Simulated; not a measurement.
# Ca2Ti2O6, r2SCAN: a self-consistent calculation at fixed positions

Program: an electronic-structure code (development build), plane waves with its own PAW datasets. The cell matches entry 1567490 of the Crystallography Open Database, at 1.022 times its volume per atom.

## Input

Lengths are in Å, energies in eV and positions fractional. Keys for the starting density, mixing and convergence are left out.

```yaml
crystal:
  lattice:
    - [3.92459837, 0.0, 3.92459837]
    - [0.0, 3.92459837, 0.0]
    - [3.92459837, 0.0, -3.92459837]
  atoms:
    - { symbol: Ca, position: [0.0, 0.0, 0.0] }
    - { symbol: Ca, position: [0.5, 0.0, 0.5] }
    - { symbol: Ti, position: [0.0, 0.5, 0.5] }
    - { symbol: Ti, position: [0.5, 0.5, 0.0] }
    - { symbol: O, position: [0.25, 0.5, 0.75] }
    - { symbol: O, position: [0.75, 0.5, 0.25] }
    - { symbol: O, position: [0.0, 0.0, 0.5] }
    - { symbol: O, position: [0.5, 0.0, 0.0] }
    - { symbol: O, position: [0.25, 0.5, 0.25] }
    - { symbol: O, position: [0.75, 0.5, 0.75] }
kpoints:
  mp_grid: { grid: [3, 5, 3], shift: [0.0, 0.0, 0.0] }
magnetization:
  spin_polarized: true
scf:
  occupations: { method: fermi_dirac }
hamiltonian:
  pseudopotentials: { kind: paw }
  xc: r2scan
basis:
  ecutwfc: 500
```

## Result

- Free energy: -12081.6113 eV per cell, -1208.1611 eV per atom (its zero depends on the PAW datasets)
- Energy extrapolated to zero smearing: -12081.6113 eV per cell
- Valence electrons: 80
- k-points at the start of the run: 9
- Spin: collinear, with every site's spin moment under 0.01 μB

Electrons near each atom are the smooth valence density's integral over a sphere (radii in Å: Ca 1.40, Ti 1.40, O 0.95). The spheres may overlap, only waves up to 11 Å⁻¹ are summed, and the values aren't ionic charges.

| Atom | Electrons |
|---|---|
| Ca 1 | 8.29 |
| Ca 2 | 8.29 |
| Ti 3 | 11.91 |
| Ti 4 | 11.91 |
| O 5 | 5.75 |
| O 6 | 5.75 |
| O 7 | 5.75 |
| O 8 | 5.75 |
| O 9 | 5.75 |
| O 10 | 5.75 |

Long-wave Fourier components of the smooth valence density, as its integral over the cell times exp(-iG·r), in electrons:

| h k l | d, Å | Re | Im |
|---|---|---|---|
| 0 1 0 | 3.925 | -13.9 | 0.00 |
| 1 0 1 | 3.925 | -13.9 | 0.00 |
| 1 0 -1 | 3.925 | -13.9 | 0.00 |
| 0 0 2 | 2.775 | 15.1 | 0.00 |
| 1 1 1 | 2.775 | 15.1 | 0.00 |
| 1 1 -1 | 2.775 | 15.1 | 0.00 |
| 1 -1 1 | 2.775 | 15.1 | 0.00 |
| 1 -1 -1 | 2.775 | 15.1 | 0.00 |
| 2 0 0 | 2.775 | 15.1 | 0.00 |
| 0 1 2 | 2.266 | 18.9 | 0.00 |
| 0 1 -2 | 2.266 | 18.9 | 0.00 |
| 2 1 0 | 2.266 | 18.9 | 0.00 |
| 2 -1 0 | 2.266 | 18.9 | 0.00 |
| 0 2 0 | 1.962 | 34.0 | 0.00 |

This state isn't known to be the ground state.
